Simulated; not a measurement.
# SbPd3, a composed functional: a self-consistent calculation at fixed positions

Program: an electronic-structure code (development build), plane waves with its own PAW datasets. The cell is a known structure type with other elements put in, at an estimated volume. It was generated, and needn't be a real material.

## Input

Lengths are in Å, energies in eV and positions fractional. Keys for the starting density, mixing and convergence are left out.

```yaml
crystal:
  lattice:
    - [2.8278995, 0.0, 0.0]
    - [0.0, 4.94172997, 0.0]
    - [0.0, 0.0, 4.55868691]
  atoms:
    - { symbol: Sb, position: [0.0, 0.0, 0.0] }
    - { symbol: Pd, position: [0.5, 0.5, 0.0] }
    - { symbol: Pd, position: [0.0, 0.65, 0.5] }
    - { symbol: Pd, position: [0.5, 0.17, 0.5] }
kpoints:
  mp_grid: { grid: [6, 4, 4], shift: [0.0, 0.0, 0.0] }
magnetization:
  spin_polarized: false
scf:
  occupations: { method: tetrahedron }
  lower_state_search: "off"
hamiltonian:
  pseudopotentials: { kind: paw }
  xc:
    exchange: { pbe: { weight: 1.0, kappa: 0.877, mu: 0.2087 } }
    correlation: pbesol
basis:
  ecutwfc: 420
```

## Result

- Free energy: -27410.3462 eV per cell, -6852.5866 eV per atom (its zero depends on the PAW datasets)
- Valence electrons: 69
- k-points at the start of the run: 36
- Spin: not polarised

Electrons near each atom are the smooth valence density's integral over a sphere (radii in Å: Sb 1.40, Pd 1.40). The spheres may overlap, only waves up to 11 Å⁻¹ are summed, and the values aren't ionic charges.

| Atom | Electrons |
|---|---|
| Sb 1 | 13.26 |
| Pd 2 | 17.44 |
| Pd 3 | 17.36 |
| Pd 4 | 17.43 |

Long-wave Fourier components of the smooth valence density, as its integral over the cell times exp(-iG·r), in electrons:

| h k l | d, Å | Re | Im |
|---|---|---|---|
| 0 1 0 | 4.942 | -4.89 | -1.01 |
| 0 0 1 | 4.559 | -3.27 | 0.00 |
| 0 1 1 | 3.351 | -1.69 | 0.84 |
| 0 1 -1 | 3.351 | -1.69 | 0.84 |
| 1 0 0 | 2.828 | -2.72 | 0.00 |
| 0 2 0 | 2.471 | 8.90 | -17.5 |
| 1 1 0 | 2.454 | 6.67 | 16.3 |
| 1 -1 0 | 2.454 | 6.67 | -16.3 |
| 1 0 1 | 2.403 | -2.24 | 0.00 |
| 1 0 -1 | 2.403 | -2.24 | 0.00 |
| 0 0 2 | 2.279 | 33.4 | 0.00 |
| 0 2 1 | 2.172 | 21.8 | 15.0 |
| 0 2 -1 | 2.172 | 21.8 | 15.0 |
| 1 1 1 | 2.161 | 23.5 | -13.9 |

This state isn't known to be the ground state.
